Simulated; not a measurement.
# O3PbTi, a composed functional: a self-consistent calculation at fixed positions

Program: an electronic-structure code (development build), plane waves with its own PAW datasets. The cell is strained, with displaced atoms. It was generated, and needn't be a real material.

## Input

Lengths are in Å, energies in eV and positions fractional. Keys for the starting density, mixing and convergence are left out.

```yaml
crystal:
  lattice:
    - [3.86970015, 0.02282545, 0.02865945]
    - [0.02282545, 3.85190012, 0.03832184]
    - [0.03035454, 0.04058843, 4.21686872]
  atoms:
    - { symbol: O, position: [0.47212391, 0.98282642, 0.59961805] }
    - { symbol: O, position: [0.99994539, 0.51817129, 0.6268619] }
    - { symbol: O, position: [0.50572408, 0.51505269, 0.15847755] }
    - { symbol: Pb, position: [0.99224524, 0.9676653, 0.02814236] }
    - { symbol: Ti, position: [0.50641273, 0.50765787, 0.50601789] }
kpoints:
  mp_grid: { grid: [3, 3, 3], shift: [0, 0, 0] }
magnetization:
  spin_polarized: false
scf:
  occupations: { method: fermi_dirac, width: 0.0373 }
hamiltonian:
  pseudopotentials: { kind: paw }
  xc:
    exchange: pbe
    correlation: pbe
    exx: [{ coeff: 0.323, omega: 0.495 }, { coeff: 0.045 }]
basis:
  ecutwfc: 420
```

## Result

The hybrid ran on the mesh above. Its free energy and density were then corrected to a 5×5×4 mesh, by adding the change that a PBE run showed between the two meshes.

- Free energy: -16113.0262 eV per cell, -3222.6052 eV per atom (its zero depends on the PAW datasets)
- Valence electrons: 44
- k-points at the start of the run: 14
- Spin: not polarised

Electrons near each atom are the smooth valence density's integral over a sphere (radii in Å: O 0.95, Pb 1.40, Ti 1.40). The spheres may overlap, only waves up to 11 Å⁻¹ are summed, and the values aren't ionic charges.

| Atom | Electrons |
|---|---|
| O 1 | 5.77 |
| O 2 | 5.75 |
| O 3 | 6.13 |
| Pb 4 | 11.78 |
| Ti 5 | 13.41 |

Long-wave Fourier components of the smooth valence density, as the integral over the cell of the density times exp(-iG·r), in electrons:

| h k l | d, Å | Re | Im |
|---|---|---|---|
| 0 0 1 | 4.216 | -4.52 | 1.12 |
| 1 0 0 | 3.869 | -4.26 | 0.08 |
| 0 1 0 | 3.851 | -4.48 | 3.88 |
| 1 0 1 | 2.871 | 12.6 | 3.55 |
| 0 1 1 | 2.871 | 10.9 | 2.13 |
| 1 0 -1 | 2.830 | 11.2 | -1.98 |
| 0 1 -1 | 2.816 | 10.8 | -1.06 |
| 1 1 0 | 2.745 | 9.11 | -0.20 |
| 1 -1 0 | 2.714 | 9.03 | -1.47 |
| 1 1 1 | 2.326 | 7.11 | -6.43 |
| 1 -1 -1 | 2.286 | 6.50 | 8.26 |
| 1 -1 1 | 2.278 | 7.40 | -8.72 |
| 1 1 -1 | 2.276 | 6.55 | 10.4 |
| 0 0 2 | 2.108 | 9.02 | -11.5 |

This state isn't known to be the ground state.
